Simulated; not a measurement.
# Sn2Pd4Tb2, PBE +U: a self-consistent calculation at fixed positions

Program: an electronic-structure code (development build), plane waves with its own PAW datasets. The cell is disordered. It was generated, and needn't be a real material.

## Input

Lengths are in Å, energies in eV and positions fractional. Keys for the starting density, mixing and convergence are left out.

```yaml
crystal:
  lattice:
    - [4.458177, 0.277365, -0.557689]
    - [0.103631, 6.346836, 0.482125]
    - [0.247101, -0.246343, 5.490624]
  atoms:
    - { symbol: Sn, position: [0.744342, 0.009455, 0.709112] }
    - { symbol: Sn, position: [0.372892, 0.302144, 0.535103] }
    - { symbol: Pd, position: [0.261732, 0.845253, 0.769021], spin: 1.0 }
    - { symbol: Pd, position: [0.039155, 0.609642, 0.340643], spin: 1.0 }
    - { symbol: Pd, position: [0.323604, 0.47226, 0.947109], spin: 1.0 }
    - { symbol: Pd, position: [0.692905, 0.600447, 0.668527], spin: 1.0 }
    - { symbol: Tb, position: [0.426264, 0.918385, 0.267815], spin: -6.0 }
    - { symbol: Tb, position: [0.869166, 0.242665, 0.125866], spin: -6.0 }
kpoints:
  mp_grid: { grid: [4, 3, 4], shift: [0.5, 0.5, 0.0] }
magnetization:
  spin_polarized: true
scf:
  occupations: { method: fermi_dirac }
hamiltonian:
  pseudopotentials: { kind: paw }
  xc: pbe
  hubbard:
    projectors: all-electron-ortho-atomic
    sites:
      - { species: Pd, l: d, u_eff: 2.48 }
      - { species: Tb, l: f, u_eff: 5.97 }
basis:
  ecutwfc: 420
```

## Result

- Free energy: -59823.8500 eV per cell, -7477.9812 eV per atom (its zero depends on the PAW datasets)
- Energy extrapolated to zero smearing: -59823.7790 eV per cell
- Valence electrons: 138
- k-points at the start of the run: 24
- Spin: collinear
- Total spin moment of the cell: about -12.6 μB

Electrons near each atom are the smooth valence density's integral over a sphere (radii in Å: Sn 1.40, Pd 1.40, Tb 1.40). The spheres may overlap, only waves up to 11 Å⁻¹ are summed, and the values aren't ionic charges. The spin moments are the program's own, from other spheres that don't overlap.

| Atom | Electrons | Spin moment, μB |
|---|---|---|
| Sn 1 | 12.75 | 0.00 |
| Sn 2 | 12.63 | 0.01 |
| Pd 3 | 17.68 | 0.00 |
| Pd 4 | 17.51 | 0.01 |
| Pd 5 | 17.55 | 0.02 |
| Pd 6 | 17.62 | 0.00 |
| Tb 7 | 16.90 | -6.08 |
| Tb 8 | 16.89 | -6.10 |

Long-wave Fourier components of the smooth valence density, as its integral over the cell times exp(-iG·r), in electrons:

| h k l | d, Å | Re | Im |
|---|---|---|---|
| 0 1 0 | 6.347 | -9.16 | 9.92 |
| 0 0 1 | 5.479 | -4.33 | 7.94 |
| 1 0 0 | 4.475 | -9.49 | -10.4 |
| 0 1 1 | 4.227 | -12.2 | -11.9 |
| 0 1 -1 | 4.073 | 9.82 | -10.1 |
| 1 1 0 | 3.786 | 1.24 | 1.02 |
| 1 0 -1 | 3.619 | 6.92 | 8.72 |
| 1 -1 0 | 3.541 | -18.8 | 6.22 |
| 1 0 1 | 3.331 | 0.47 | -18.9 |
| 1 1 -1 | 3.189 | 23.9 | -16.7 |
| 0 2 0 | 3.173 | 9.10 | 5.19 |
| 1 -1 -1 | 3.100 | -8.64 | -6.72 |
| 1 1 1 | 3.046 | 17.4 | 9.93 |
| 1 -1 1 | 2.862 | -1.50 | 46.7 |

This state isn't known to be the ground state. An open f shell has many self-consistent states, and a run often ends in a higher one.
